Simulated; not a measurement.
# CdCl2, BLYP: a self-consistent calculation at fixed positions

Program: an electronic-structure code (development build), plane waves with its own PAW datasets. The cell is strained, with displaced atoms. It was generated, and needn't be a real material.

## Input

Lengths are in Å, energies in eV and positions fractional. Keys for the starting density, mixing and convergence are left out.

```yaml
crystal:
  lattice:
    - [3.835559, -0.028497, -0.120757]
    - [-1.942458, 3.390742, 0.062667]
    - [-2.108553, 1.14374, 6.135789]
  atoms:
    - { symbol: Cd, position: [0.98297, 0.037128, 0.022305] }
    - { symbol: Cl, position: [0.265225, 0.773283, 0.766228] }
    - { symbol: Cl, position: [0.744737, 0.229947, 0.25336] }
kpoints:
  mp_grid: { grid: [6, 5, 3], shift: [0.0, 0.5, 0.0] }
magnetization:
  spin_polarized: false
scf:
  occupations: { method: fermi_dirac, width: 0.0108 }
  lower_state_search: "off"
hamiltonian:
  pseudopotentials: { kind: paw }
  xc: blyp
basis:
  ecutwfc: 420
```

## Result

- Free energy: -10442.4064 eV per cell, -3480.8021 eV per atom (its zero depends on the PAW datasets)
- Energy extrapolated to zero smearing: -10442.4064 eV per cell
- Valence electrons: 34
- k-points at the start of the run: 46
- Spin: not polarised

Electrons near each atom are the smooth valence density's integral over a sphere (radii in Å: Cd 1.40, Cl 1.28). The spheres may overlap, only waves up to 11 Å⁻¹ are summed, and the values aren't ionic charges.

| Atom | Electrons |
|---|---|
| Cd 1 | 18.60 |
| Cl 2 | 6.19 |
| Cl 3 | 6.22 |

Long-wave Fourier components of the smooth valence density, as its integral over the cell times exp(-iG·r), in electrons:

| h k l | d, Å | Re | Im |
|---|---|---|---|
| 0 0 1 | 6.066 | 18.0 | -2.47 |
| 1 -1 -1 | 3.329 | 11.8 | 6.55 |
| 0 1 0 | 3.319 | 14.9 | -3.30 |
| 1 0 0 | 3.227 | 13.4 | 1.51 |
| 0 1 1 | 3.166 | 5.50 | -4.55 |
| 1 0 -1 | 3.165 | 5.88 | 3.18 |
| 1 -1 0 | 3.092 | 5.58 | 4.75 |
| 0 0 2 | 3.033 | 6.00 | -2.89 |
| 1 -1 -2 | 2.772 | 16.5 | 8.03 |
| 0 1 -1 | 2.710 | 18.4 | -0.85 |
| 1 0 1 | 2.612 | 17.7 | -0.93 |
| 1 0 -2 | 2.516 | 10.7 | 4.44 |
| 0 1 2 | 2.476 | 8.93 | -5.56 |
| 1 -1 1 | 2.402 | 11.1 | 2.26 |

This state isn't known to be the ground state.
